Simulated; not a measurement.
# B12, PBE: a self-consistent calculation at fixed positions

Program: an electronic-structure code (development build), plane waves with its own PAW datasets. The cell is a slab in vacuum. It was generated, and needn't be a real material.

## Input

Lengths are in Å, energies in eV and positions fractional. Keys for the starting density, mixing and convergence are left out.

```yaml
crystal:
  lattice:
    - [5.185884, 0.0, 0.0]
    - [-2.459298, -4.391795, 0.0]
    - [0.0, 0.0, 11.325893]
  atoms:
    - { symbol: B, position: [0.515287, 0.832256, 0.182109] }
    - { symbol: B, position: [0.510454, 0.182424, 0.184614] }
    - { symbol: B, position: [0.632901, 0.060837, 0.057117] }
    - { symbol: B, position: [0.172171, 0.505644, 0.178941] }
    - { symbol: B, position: [0.058053, 0.278358, 0.310048] }
    - { symbol: B, position: [0.193602, 0.167377, 0.175209] }
    - { symbol: B, position: [0.841423, 0.882469, 0.258606] }
    - { symbol: B, position: [0.853815, 0.461844, 0.263019] }
    - { symbol: B, position: [0.034793, 0.266325, 0.049902] }
    - { symbol: B, position: [0.842855, 0.469623, 0.100178] }
    - { symbol: B, position: [0.669846, 0.086864, 0.320263] }
    - { symbol: B, position: [0.851017, 0.879616, 0.10269] }
kpoints:
  mp_grid: { grid: [4, 4, 1], shift: [0.0, 0.0, 0.0] }
magnetization:
  spin_polarized: false
scf:
  occupations: { method: fermi_dirac }
  lower_state_search: "off"
hamiltonian:
  pseudopotentials: { kind: paw }
  xc: pbe
basis:
  ecutwfc: 420
```

## Result

- Free energy: -1862.6722 eV per cell, -155.2227 eV per atom (its zero depends on the PAW datasets)
- Energy extrapolated to zero smearing: -1862.5893 eV per cell
- Valence electrons: 36
- k-points at the start of the run: 10
- Spin: not polarised

Electrons near each atom are the smooth valence density's integral over a sphere (radii in Å: B 1.15). The spheres may overlap, only waves up to 11 Å⁻¹ are summed, and the values aren't ionic charges.

| Atom | Electrons |
|---|---|
| B 1 | 3.43 |
| B 2 | 3.47 |
| B 3 | 3.07 |
| B 4 | 3.48 |
| B 5 | 3.07 |
| B 6 | 3.47 |
| B 7 | 3.16 |
| B 8 | 3.17 |
| B 9 | 3.04 |
| B 10 | 3.08 |
| B 11 | 3.01 |
| B 12 | 3.19 |

Long-wave Fourier components of the smooth valence density, as its integral over the cell times exp(-iG·r), in electrons:

| h k l | d, Å | Re | Im |
|---|---|---|---|
| 0 0 1 | 11.326 | 12.1 | -26.3 |
| 0 0 2 | 5.663 | -9.09 | -10.9 |
| 1 0 0 | 4.525 | 3.97 | 5.63 |
| 1 -1 0 | 4.406 | -2.77 | 5.46 |
| 0 1 0 | 4.392 | 2.83 | -5.61 |
| 1 0 1 | 4.202 | 4.55 | -1.03 |
| 1 0 -1 | 4.202 | -2.41 | 3.84 |
| 1 -1 1 | 4.106 | 2.86 | 3.08 |
| 1 -1 -1 | 4.106 | -4.06 | -0.38 |
| 0 1 1 | 4.095 | -2.73 | -3.10 |
| 0 1 -1 | 4.095 | 4.47 | 0.37 |
| 0 0 3 | 3.775 | -2.61 | 0.23 |
| 1 0 2 | 3.535 | -0.24 | 0.20 |
| 1 0 -2 | 3.535 | 0.22 | -0.12 |

This state isn't known to be the ground state.
